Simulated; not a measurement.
# Sn4, PBE: a self-consistent calculation at fixed positions

Program: an electronic-structure code (development build), plane waves with its own PAW datasets. The cell is strained, with displaced atoms. It was generated, and needn't be a real material.

## Input

Lengths are in Å, energies in eV and positions fractional. Keys for the starting density, mixing and convergence are left out.

```yaml
crystal:
  lattice:
    - [-2.993177, 2.9866, 4.892423]
    - [2.984752, -2.977536, 1.620122]
    - [2.975948, 2.96452, -1.627844]
  atoms:
    - { symbol: Sn, position: [0.014964, 0.029003, 0.049079] }
    - { symbol: Sn, position: [0.470166, 0.483967, 0.879299] }
    - { symbol: Sn, position: [0.371299, 0.978578, 0.503933] }
    - { symbol: Sn, position: [0.916073, 0.404487, 0.662683] }
kpoints:
  mp_grid: { grid: [3, 5, 4], shift: [0.0, 0.5, 0.5] }
magnetization:
  spin_polarized: false
scf:
  occupations: { method: fermi_dirac }
  lower_state_search: "off"
hamiltonian:
  pseudopotentials: { kind: paw }
  xc: pbe
basis:
  ecutwfc: 420
```

## Result

- Free energy: -24094.7386 eV per cell, -6023.6847 eV per atom (its zero depends on the PAW datasets)
- Energy extrapolated to zero smearing: -24094.6970 eV per cell
- Valence electrons: 56
- k-points at the start of the run: 30
- Spin: not polarised

Electrons near each atom are the smooth valence density's integral over a sphere (radii in Å: Sn 1.40). The spheres may overlap, only waves up to 11 Å⁻¹ are summed, and the values aren't ionic charges.

| Atom | Electrons |
|---|---|
| Sn 1 | 12.31 |
| Sn 2 | 12.31 |
| Sn 3 | 12.41 |
| Sn 4 | 12.23 |

Long-wave Fourier components of the smooth valence density, as its integral over the cell times exp(-iG·r), in electrons:

| h k l | d, Å | Re | Im |
|---|---|---|---|
| 1 0 0 | 5.719 | 2.17 | -5.85 |
| 1 -1 0 | 4.219 | 2.19 | -3.85 |
| 0 0 1 | 4.201 | 1.60 | 12.9 |
| 1 0 -1 | 4.122 | 8.01 | 5.03 |
| 0 1 0 | 4.121 | 1.59 | -7.21 |
| 0 1 -1 | 3.382 | -7.52 | 14.1 |
| 1 -1 -1 | 2.980 | 24.6 | 9.86 |
| 1 -1 1 | 2.973 | 23.4 | 1.99 |
| 2 -1 0 | 2.954 | -6.23 | 2.24 |
| 1 0 1 | 2.941 | 1.36 | -0.17 |
| 2 0 -1 | 2.861 | 19.4 | -16.6 |
| 2 0 0 | 2.859 | 18.4 | 16.0 |
| 1 1 0 | 2.854 | 6.99 | -13.2 |
| 1 1 -1 | 2.853 | 14.9 | 9.64 |

This state isn't known to be the ground state.
